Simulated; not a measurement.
# Rb2O4H6, r2SCAN: a self-consistent calculation at fixed positions

Program: an electronic-structure code (development build), plane waves with its own PAW datasets. The cell is disordered. It was generated, and needn't be a real material.

## Input

Lengths are in Å, energies in eV and positions fractional. Keys for the starting density, mixing and convergence are left out.

```yaml
crystal:
  lattice:
    - [5.277148, -0.22488, -0.319446]
    - [-0.446258, 5.217674, 0.464024]
    - [0.237759, 0.95481, 5.856251]
  atoms:
    - { symbol: Rb, position: [0.325744, 0.182863, 0.654342] }
    - { symbol: Rb, position: [0.995779, 0.522333, 0.074105] }
    - { symbol: O, position: [0.289734, 0.733807, 0.424838] }
    - { symbol: O, position: [0.712748, 0.779308, 0.602917] }
    - { symbol: O, position: [0.504864, 0.749167, 0.179245] }
    - { symbol: O, position: [0.522655, 0.696965, 0.880407] }
    - { symbol: H, position: [0.52003, 0.43615, 0.238685] }
    - { symbol: H, position: [0.26474, 0.021439, 0.258751] }
    - { symbol: H, position: [0.788891, 0.133921, 0.43471] }
    - { symbol: H, position: [0.675854, 0.019692, 0.050578] }
    - { symbol: H, position: [0.708674, 0.656628, 0.379091] }
    - { symbol: H, position: [0.78746, 0.134293, 0.838274] }
kpoints:
  mp_grid: { grid: [4, 4, 3], shift: [0.0, 0.5, 0.5] }
magnetization:
  spin_polarized: false
scf:
  occupations: { method: fermi_dirac, width: 0.0703 }
  lower_state_search: "off"
hamiltonian:
  pseudopotentials: { kind: paw }
  xc: r2scan
basis:
  ecutwfc: 500
```

## Result

- Free energy: -8908.1347 eV per cell, -742.3446 eV per atom (its zero depends on the PAW datasets)
- Energy extrapolated to zero smearing: -8908.1156 eV per cell
- Valence electrons: 48
- k-points at the start of the run: 24
- Spin: not polarised

Electrons near each atom are the smooth valence density's integral over a sphere (radii in Å: Rb 1.40, O 0.95, H 0.66). The spheres may overlap, only waves up to 11 Å⁻¹ are summed, and the values aren't ionic charges.

| Atom | Electrons |
|---|---|
| Rb 1 | 7.48 |
| Rb 2 | 7.49 |
| O 3 | 5.31 |
| O 4 | 5.29 |
| O 5 | 5.36 |
| O 6 | 5.32 |
| H 7 | 0.46 |
| H 8 | 0.44 |
| H 9 | 0.46 |
| H 10 | 0.47 |
| H 11 | 0.44 |
| H 12 | 0.54 |

Long-wave Fourier components of the smooth valence density, as its integral over the cell times exp(-iG·r), in electrons:

| h k l | d, Å | Re | Im |
|---|---|---|---|
| 0 0 1 | 5.760 | -0.82 | 0.32 |
| 1 0 0 | 5.245 | -10.9 | -2.21 |
| 0 1 0 | 5.056 | -3.62 | 15.1 |
| 0 1 1 | 4.359 | -1.95 | 5.16 |
| 1 -1 0 | 3.902 | 0.17 | 8.51 |
| 1 0 1 | 3.890 | 0.52 | 1.35 |
| 1 0 -1 | 3.867 | 3.98 | 6.45 |
| 1 -1 -1 | 3.544 | -7.15 | -5.69 |
| 1 1 0 | 3.425 | -7.71 | -8.79 |
| 0 1 -1 | 3.413 | -10.9 | -3.65 |
| 1 1 1 | 3.188 | -2.95 | -8.87 |
| 1 -1 1 | 2.987 | -1.48 | 12.2 |
| 0 0 2 | 2.880 | 1.89 | -5.20 |
| 0 1 2 | 2.812 | -5.12 | 2.34 |

This state isn't known to be the ground state.
